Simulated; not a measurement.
# Si4Lu2Pt4, BLYP: a self-consistent calculation at fixed positions

Program: an electronic-structure code (development build), plane waves with its own PAW datasets. The cell is strained, with displaced atoms. It was generated, and needn't be a real material.

## Input

Lengths are in Å, energies in eV and positions fractional. Keys for the starting density, mixing and convergence are left out.

```yaml
crystal:
  lattice:
    - [-2.184998, 6.107163, 4.924547]
    - [4.034197, -0.052891, -0.072984]
    - [2.079215, 2.051235, -4.987311]
  atoms:
    - { symbol: Si, position: [0.15457, 0.340638, 0.482446] }
    - { symbol: Si, position: [0.740068, 0.429919, 0.00182] }
    - { symbol: Si, position: [0.314208, 0.688604, 0.02928] }
    - { symbol: Si, position: [0.835058, 0.630231, 0.517736] }
    - { symbol: Lu, position: [0.045817, 0.988003, 0.989697] }
    - { symbol: Lu, position: [0.484108, 0.962226, 0.50638] }
    - { symbol: Pt, position: [0.398237, 0.230589, 0.924613] }
    - { symbol: Pt, position: [0.857952, 0.185908, 0.472097] }
    - { symbol: Pt, position: [0.077524, 0.752399, 0.680113] }
    - { symbol: Pt, position: [0.64803, 0.747691, 0.12624] }
kpoints:
  mp_grid: { grid: [3, 5, 4], shift: [0.0, 0.5, 0.0] }
magnetization:
  spin_polarized: false
scf:
  occupations: { method: fermi_dirac, width: 0.0604 }
  lower_state_search: "off"
hamiltonian:
  pseudopotentials: { kind: paw }
  xc: blyp
basis:
  ecutwfc: 420
```

## Result

- Free energy: -82261.2541 eV per cell, -8226.1254 eV per atom (its zero depends on the PAW datasets)
- Energy extrapolated to zero smearing: -82261.2340 eV per cell
- Valence electrons: 138
- k-points at the start of the run: 31
- Spin: not polarised

Electrons near each atom are the smooth valence density's integral over a sphere (radii in Å: Si 1.40, Lu 1.40, Pt 1.40). The spheres may overlap, only waves up to 11 Å⁻¹ are summed, and the values aren't ionic charges.

| Atom | Electrons |
|---|---|
| Si 1 | 3.93 |
| Si 2 | 4.15 |
| Si 3 | 4.74 |
| Si 4 | 6.80 |
| Lu 5 | 23.27 |
| Lu 6 | 22.81 |
| Pt 7 | 17.59 |
| Pt 8 | 18.07 |
| Pt 9 | 18.22 |
| Pt 10 | 17.62 |

Long-wave Fourier components of the smooth valence density, as its integral over the cell times exp(-iG·r), in electrons:

| h k l | d, Å | Re | Im |
|---|---|---|---|
| 1 0 0 | 7.494 | 3.05 | -0.03 |
| 0 0 1 | 5.160 | 2.83 | 8.93 |
| 1 0 -1 | 4.932 | -14.0 | -23.5 |
| 1 0 1 | 3.790 | 25.3 | -0.09 |
| 1 -1 -1 | 3.780 | 31.6 | -12.8 |
| 2 0 0 | 3.747 | 34.9 | -3.70 |
| 0 1 0 | 3.685 | 39.8 | 7.77 |
| 1 -1 0 | 3.575 | 3.07 | -8.29 |
| 0 1 1 | 3.544 | -2.22 | 3.95 |
| 2 0 -1 | 3.530 | -1.55 | -31.1 |
| 2 -1 -1 | 3.228 | -13.5 | -0.45 |
| 1 1 0 | 3.091 | -0.50 | -2.75 |
| 2 -1 0 | 2.905 | -4.78 | -7.53 |
| 1 1 1 | 2.830 | -5.23 | 8.10 |

This state isn't known to be the ground state.
